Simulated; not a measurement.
# Cu2Zn2, PBE0: a self-consistent calculation at fixed positions

Program: an electronic-structure code (development build), plane waves with its own PAW datasets. The cell is strained, with displaced atoms. It was generated, and needn't be a real material.

## Input

Lengths are in Å, energies in eV and positions fractional. Keys for the starting density, mixing and convergence are left out.

```yaml
crystal:
  lattice:
    - [5.853354, -0.042425, -0.043805]
    - [-0.021212, 3.001225, 0.023563]
    - [-0.021903, 0.023563, 2.951316]
  atoms:
    - { symbol: Cu, position: [0.973924, 0.019785, 0.026631] }
    - { symbol: Cu, position: [0.524823, 0.932143, 0.007121] }
    - { symbol: Zn, position: [0.237569, 0.435103, 0.487945] }
    - { symbol: Zn, position: [0.729678, 0.479038, 0.471704] }
kpoints:
  mp_grid: { grid: [2, 4, 5], shift: [0, 0, 0] }
magnetization:
  spin_polarized: false
scf:
  occupations: { method: cold, width: 0.1706 }
hamiltonian:
  pseudopotentials: { kind: paw }
  xc: pbe0
basis:
  ecutwfc: 420
```

## Result

The hybrid ran on the mesh above. Its free energy and density were then corrected to a 3×6×6 mesh, by adding the change that a PBE run showed between the two meshes.

- Free energy: -19886.5959 eV per cell, -4971.6490 eV per atom (its zero depends on the PAW datasets)
- Valence electrons: 62
- k-points at the start of the run: 22
- Spin: not polarised

Electrons near each atom are the smooth valence density's integral over a sphere (radii in Å: Cu 1.40, Zn 1.40). The spheres may overlap, only waves up to 11 Å⁻¹ are summed, and the values aren't ionic charges.

| Atom | Electrons |
|---|---|
| Cu 1 | 18.80 |
| Cu 2 | 18.83 |
| Zn 3 | 11.37 |
| Zn 4 | 11.72 |

Long-wave Fourier components of the smooth valence density, as its integral over the cell times exp(-iG·r), in electrons:

| h k l | d, Å | Re | Im |
|---|---|---|---|
| 1 0 0 | 5.852 | -0.55 | 5.56 |
| 0 1 0 | 3.001 | 11.7 | -0.25 |
| 0 0 1 | 2.951 | 12.2 | -5.23 |
| 2 0 0 | 2.926 | 11.1 | -3.22 |
| 1 -1 0 | 2.686 | 4.27 | 11.2 |
| 1 1 0 | 2.655 | -1.18 | -3.81 |
| 1 0 -1 | 2.651 | -1.08 | 6.02 |
| 1 0 1 | 2.619 | 1.43 | 2.95 |
| 0 1 1 | 2.121 | 34.8 | 6.16 |
| 2 -1 0 | 2.110 | 32.5 | -3.64 |
| 2 0 -1 | 2.093 | 35.0 | 3.54 |
| 0 1 -1 | 2.088 | 35.2 | 7.71 |
| 2 1 0 | 2.080 | 34.8 | 9.72 |
| 2 0 1 | 2.063 | 34.8 | 2.04 |

This state isn't known to be the ground state.
